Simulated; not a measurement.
# Cu2Pd2S2, a composed functional: a self-consistent calculation at fixed positions

Program: an electronic-structure code (development build), plane waves with its own PAW datasets. The cell is a known structure type with other elements put in, at an estimated volume. It was generated, and needn't be a real material.

## Input

Lengths are in Å, energies in eV and positions fractional. Keys for the starting density, mixing and convergence are left out.

```yaml
crystal:
  lattice:
    - [1.98823177, 3.24122364, 0.0]
    - [1.98823177, -3.24122364, 0.0]
    - [0.0, 0.0, -7.80499709]
  atoms:
    - { symbol: Cu, position: [0.4328, 0.5672, 0.7514], spin: 1.0 }
    - { symbol: Cu, position: [0.5672, 0.4328, 0.2514], spin: -1.0 }
    - { symbol: Pd, position: [0.995, 0.005, 0.5], spin: 1.0 }
    - { symbol: Pd, position: [0.005, 0.995, 0.0], spin: -1.0 }
    - { symbol: S, position: [0.7859, 0.2141, 0.7516] }
    - { symbol: S, position: [0.2141, 0.7859, 0.2516] }
kpoints:
  mp_grid: { grid: [3, 3, 1], shift: [0, 0, 0] }
magnetization:
  spin_polarized: true
scf:
  occupations: { method: fermi_dirac, width: 0.1455 }
hamiltonian:
  pseudopotentials: { kind: paw }
  xc:
    exchange: hjs_pbesol
    correlation: pbesol
    exx: { coeff: 0.313, omega: 0.192 }
basis:
  ecutwfc: 420
```

## Result

The hybrid ran on the mesh above. Its free energy and density were then corrected to a 5×5×3 mesh, by adding the change that a PBEsol run showed between the two meshes.

- Free energy: -28850.5195 eV per cell, -4808.4199 eV per atom (its zero depends on the PAW datasets)
- Valence electrons: 86
- k-points at the start of the run: 4
- Spin: collinear
- Total spin moment of the cell: about 0.0 μB

Electrons near each atom are the smooth valence density's integral over a sphere (radii in Å: Cu 1.40, Pd 1.40, S 1.32). The spheres may overlap, only waves up to 11 Å⁻¹ are summed, and the values aren't ionic charges. The spin moments are the program's own, from other spheres that don't overlap.

| Atom | Electrons | Spin moment, μB |
|---|---|---|
| Cu 1 | 18.88 | 0.01 |
| Cu 2 | 18.88 | -0.01 |
| Pd 3 | 17.19 | -0.32 |
| Pd 4 | 17.19 | 0.32 |
| S 5 | 5.58 | 0.01 |
| S 6 | 5.58 | -0.01 |

Long-wave Fourier components of the smooth valence density, as its integral over the cell times exp(-iG·r), in electrons:

| h k l | d, Å | Re | Im |
|---|---|---|---|
| 0 0 2 | 3.902 | -11.9 | 0.71 |
| 0 1 0 | 3.390 | -1.20 | 0.00 |
| 1 0 0 | 3.390 | -1.20 | 0.00 |
| 1 -1 0 | 3.241 | 39.5 | 0.00 |
| 0 1 1 | 3.109 | -6.83 | 0.81 |
| 0 1 -1 | 3.109 | 6.83 | 0.81 |
| 1 0 1 | 3.109 | 6.83 | -0.81 |
| 1 0 -1 | 3.109 | -6.83 | -0.81 |
| 1 -1 1 | 2.993 | -24.0 | -1.25 |
| 1 -1 -1 | 2.993 | 24.0 | -1.25 |
| 0 1 2 | 2.559 | 44.1 | -0.42 |
| 0 1 -2 | 2.559 | 44.1 | 0.42 |
| 1 0 2 | 2.559 | 44.1 | -0.42 |
| 1 0 -2 | 2.559 | 44.1 | 0.42 |

This state isn't known to be the ground state.
